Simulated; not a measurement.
# Rh4Sr2B4, a composed functional: a self-consistent calculation at fixed positions

Program: an electronic-structure code (development build), plane waves with its own PAW datasets. The cell is strained, with displaced atoms. It was generated, and needn't be a real material.

## Input

Lengths are in Å, energies in eV and positions fractional. Keys for the starting density, mixing and convergence are left out.

```yaml
crystal:
  lattice:
    - [0.027379, 4.767713, 3.050196]
    - [-0.04921, -4.741775, 3.009488]
    - [5.423663, 0.030512, -3.049293]
  atoms:
    - { symbol: Rh, position: [0.308902, 0.351418, 0.709855] }
    - { symbol: Rh, position: [0.63759, 0.630953, 0.234904] }
    - { symbol: Rh, position: [0.405977, 0.913775, 0.768987] }
    - { symbol: Rh, position: [0.1202, 0.636265, 0.249478] }
    - { symbol: Sr, position: [0.005762, 0.986921, 0.942917] }
    - { symbol: Sr, position: [0.789915, 0.22591, 0.499395] }
    - { symbol: B, position: [0.310073, 0.665123, 0.039708] }
    - { symbol: B, position: [0.693879, 0.370156, 0.032407] }
    - { symbol: B, position: [0.41907, 0.588763, 0.520375] }
    - { symbol: B, position: [0.104091, 0.978232, 0.507331] }
kpoints:
  mp_grid: { grid: [4, 4, 4], shift: [0.0, 0.0, 0.5] }
magnetization:
  spin_polarized: false
scf:
  occupations: { method: fermi_dirac }
  lower_state_search: "off"
hamiltonian:
  pseudopotentials: { kind: paw }
  xc:
    exchange: { pbe: { weight: 1.0, kappa: 0.91, mu: 0.2013 } }
    correlation: lda
basis:
  ecutwfc: 420
```

## Result

- Free energy: -33560.5681 eV per cell, -3356.0568 eV per atom (its zero depends on the PAW datasets)
- Energy extrapolated to zero smearing: -33560.5234 eV per cell
- Valence electrons: 100
- k-points at the start of the run: 32
- Spin: not polarised

Electrons near each atom are the smooth valence density's integral over a sphere (radii in Å: Rh 1.40, Sr 1.40, B 1.15). The spheres may overlap, only waves up to 11 Å⁻¹ are summed, and the values aren't ionic charges.

| Atom | Electrons |
|---|---|
| Rh 1 | 16.96 |
| Rh 2 | 16.76 |
| Rh 3 | 16.52 |
| Rh 4 | 16.82 |
| Sr 5 | 8.14 |
| Sr 6 | 8.23 |
| B 7 | 3.09 |
| B 8 | 3.26 |
| B 9 | 2.91 |
| B 10 | 3.46 |

Long-wave Fourier components of the smooth valence density, as its integral over the cell times exp(-iG·r), in electrons:

| h k l | d, Å | Re | Im |
|---|---|---|---|
| 0 0 1 | 5.412 | -1.07 | 1.45 |
| 1 -1 0 | 4.754 | 0.36 | 3.08 |
| 1 0 0 | 4.640 | -8.61 | -15.6 |
| 0 1 -1 | 4.633 | -19.0 | -14.3 |
| 1 0 -1 | 4.631 | -19.1 | 13.7 |
| 0 1 0 | 4.580 | -9.20 | 12.1 |
| 1 -1 1 | 3.601 | -1.16 | -2.39 |
| 1 -1 -1 | 3.544 | 7.15 | -6.02 |
| 1 1 -1 | 3.030 | -0.40 | 4.84 |
| 0 1 -2 | 2.964 | 17.3 | -27.4 |
| 1 0 1 | 2.955 | 18.0 | -12.1 |
| 1 0 -2 | 2.948 | 16.8 | 12.0 |
| 0 1 1 | 2.923 | 21.9 | 26.5 |
| 2 -1 0 | 2.735 | -2.93 | 3.86 |

This state isn't known to be the ground state.
